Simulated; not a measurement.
# Pr2Co4B4, PBE: a self-consistent calculation at fixed positions

Program: an electronic-structure code (development build), plane waves with its own PAW datasets. The cell is strained, with displaced atoms. It was generated, and needn't be a real material.

## Input

Lengths are in Å, energies in eV and positions fractional. Keys for the starting density, mixing and convergence are left out.

```yaml
crystal:
  lattice:
    - [-1.773583, 1.768442, 4.914212]
    - [3.552094, 0.004144, 0.000283]
    - [0.008288, 7.091808, -0.003526]
  atoms:
    - { symbol: Pr, position: [0.987351, 0.98919, 0.002188] }
    - { symbol: Pr, position: [0.004025, 0.017441, 0.503203] }
    - { symbol: Co, position: [0.496065, 0.208982, 0.629906] }
    - { symbol: Co, position: [0.507234, 0.232152, 0.130389] }
    - { symbol: Co, position: [0.485591, 0.732553, 0.882999] }
    - { symbol: Co, position: [0.493924, 0.699913, 0.369597] }
    - { symbol: B, position: [0.75512, 0.388172, 0.316741] }
    - { symbol: B, position: [0.746064, 0.393316, 0.815548] }
    - { symbol: B, position: [0.246792, 0.636285, 0.182167] }
    - { symbol: B, position: [0.26564, 0.637332, 0.68764] }
kpoints:
  mp_grid: { grid: [4, 5, 3], shift: [0.5, 0.5, 0.5] }
magnetization:
  spin_polarized: false
scf:
  occupations: { method: fermi_dirac }
  lower_state_search: "off"
hamiltonian:
  pseudopotentials: { kind: paw }
  xc: pbe
basis:
  ecutwfc: 420
```

## Result

- Free energy: -35000.1731 eV per cell, -3500.0173 eV per atom (its zero depends on the PAW datasets)
- Energy extrapolated to zero smearing: -34999.8073 eV per cell
- Valence electrons: 106
- k-points at the start of the run: 30
- Spin: not polarised

Electrons near each atom are the smooth valence density's integral over a sphere (radii in Å: Pr 1.40, Co 1.39, B 1.15). The spheres may overlap, only waves up to 11 Å⁻¹ are summed, and the values aren't ionic charges.

| Atom | Electrons |
|---|---|
| Pr 1 | 10.52 |
| Pr 2 | 10.52 |
| Co 3 | 17.18 |
| Co 4 | 17.15 |
| Co 5 | 17.20 |
| Co 6 | 17.15 |
| B 7 | 2.79 |
| B 8 | 2.76 |
| B 9 | 2.79 |
| B 10 | 2.85 |

Long-wave Fourier components of the smooth valence density, as its integral over the cell times exp(-iG·r), in electrons:

| h k l | d, Å | Re | Im |
|---|---|---|---|
| 0 0 1 | 6.673 | 0.97 | -0.87 |
| 1 0 0 | 4.915 | -42.0 | -1.12 |
| 1 0 1 | 4.811 | 0.52 | 1.62 |
| 1 0 -1 | 3.440 | -1.86 | 0.10 |
| 0 1 0 | 3.341 | 7.57 | -0.06 |
| 1 -1 0 | 3.341 | 7.22 | 0.33 |
| 0 0 2 | 3.337 | 7.26 | -0.45 |
| 1 0 2 | 3.334 | 11.5 | 0.02 |
| 0 1 1 | 3.138 | 0.44 | 5.37 |
| 1 -1 1 | 3.132 | -1.39 | -2.38 |
| 1 -1 -1 | 2.861 | -1.70 | 3.33 |
| 0 1 -1 | 2.857 | 0.33 | -1.32 |
| 2 0 1 | 2.611 | -1.64 | -0.17 |
| 0 1 2 | 2.512 | -32.3 | -7.95 |

This state isn't known to be the ground state.
